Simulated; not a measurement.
# Au4Be4La2Bi2, a composed functional: a self-consistent calculation at fixed positions

Program: an electronic-structure code (development build), plane waves with its own PAW datasets. The cell is a stack of two films. It was generated, and needn't be a real material.

## Input

Lengths are in Å, energies in eV and positions fractional. Keys for the starting density, mixing and convergence are left out.

```yaml
crystal:
  lattice:
    - [4.5561, 0.081572, 0.013579]
    - [-0.081572, -4.581447, -0.055158]
    - [0.034102, 0.138529, 12.097844]
  atoms:
    - { symbol: Au, position: [0.26674, 0.297498, 0.274642] }
    - { symbol: Au, position: [0.718396, 0.952795, 0.332472] }
    - { symbol: Au, position: [0.93773, 0.479271, 0.078949] }
    - { symbol: Au, position: [0.42068, 0.708858, 0.119529] }
    - { symbol: Be, position: [0.846818, 0.937083, 0.120811] }
    - { symbol: Be, position: [0.403206, 0.290805, 0.056471] }
    - { symbol: Be, position: [0.179693, 0.80457, 0.348555] }
    - { symbol: Be, position: [0.75023, 0.46633, 0.251295] }
    - { symbol: La, position: [0.087992, 0.155675, 0.564124] }
    - { symbol: La, position: [0.540385, 0.668112, 0.82769] }
    - { symbol: Bi, position: [0.566106, 0.603084, 0.558674] }
    - { symbol: Bi, position: [0.015907, 0.156439, 0.848482] }
kpoints:
  mp_grid: { grid: [4, 4, 2], shift: [0.0, 0.0, 0.0] }
magnetization:
  spin_polarized: false
scf:
  occupations: { method: fermi_dirac }
  lower_state_search: "off"
hamiltonian:
  pseudopotentials: { kind: paw }
  xc:
    exchange: { pbe: { weight: 1.0, kappa: 0.687, mu: 0.1036 } }
    correlation: lda
basis:
  ecutwfc: 420
```

## Result

- Free energy: -89523.5486 eV per cell, -7460.2957 eV per atom (its zero depends on the PAW datasets)
- Energy extrapolated to zero smearing: -89523.4793 eV per cell
- Valence electrons: 136
- k-points at the start of the run: 20
- Spin: not polarised

Electrons near each atom are the smooth valence density's integral over a sphere (radii in Å: Au 1.40, Be 1.31, La 1.40, Bi 1.40). The spheres may overlap, only waves up to 11 Å⁻¹ are summed, and the values aren't ionic charges.

| Atom | Electrons |
|---|---|
| Au 1 | 18.00 |
| Au 2 | 17.99 |
| Au 3 | 18.27 |
| Au 4 | 18.30 |
| Be 5 | 2.11 |
| Be 6 | 2.21 |
| Be 7 | 1.88 |
| Be 8 | 2.14 |
| La 9 | 8.24 |
| La 10 | 8.22 |
| Bi 11 | 13.08 |
| Bi 12 | 13.06 |

Long-wave Fourier components of the smooth valence density, as its integral over the cell times exp(-iG·r), in electrons:

| h k l | d, Å | Re | Im |
|---|---|---|---|
| 0 0 1 | 12.095 | 9.98 | -30.9 |
| 0 0 2 | 6.048 | -8.59 | -7.82 |
| 0 1 0 | 4.578 | -11.2 | 0.55 |
| 1 0 0 | 4.554 | -3.59 | 0.29 |
| 0 1 -1 | 4.315 | -16.3 | 1.72 |
| 1 0 1 | 4.269 | 6.90 | 2.45 |
| 1 0 -1 | 4.255 | 15.2 | -13.1 |
| 0 1 1 | 4.249 | -13.7 | 5.96 |
| 0 0 3 | 4.032 | -8.84 | 3.79 |
| 0 1 -2 | 3.692 | -29.4 | -19.5 |
| 1 0 2 | 3.647 | -3.49 | 14.4 |
| 1 0 -2 | 3.629 | 12.5 | 1.59 |
| 0 1 2 | 3.610 | 2.02 | 40.9 |
| 1 -1 0 | 3.288 | 20.4 | 36.7 |

This state isn't known to be the ground state.
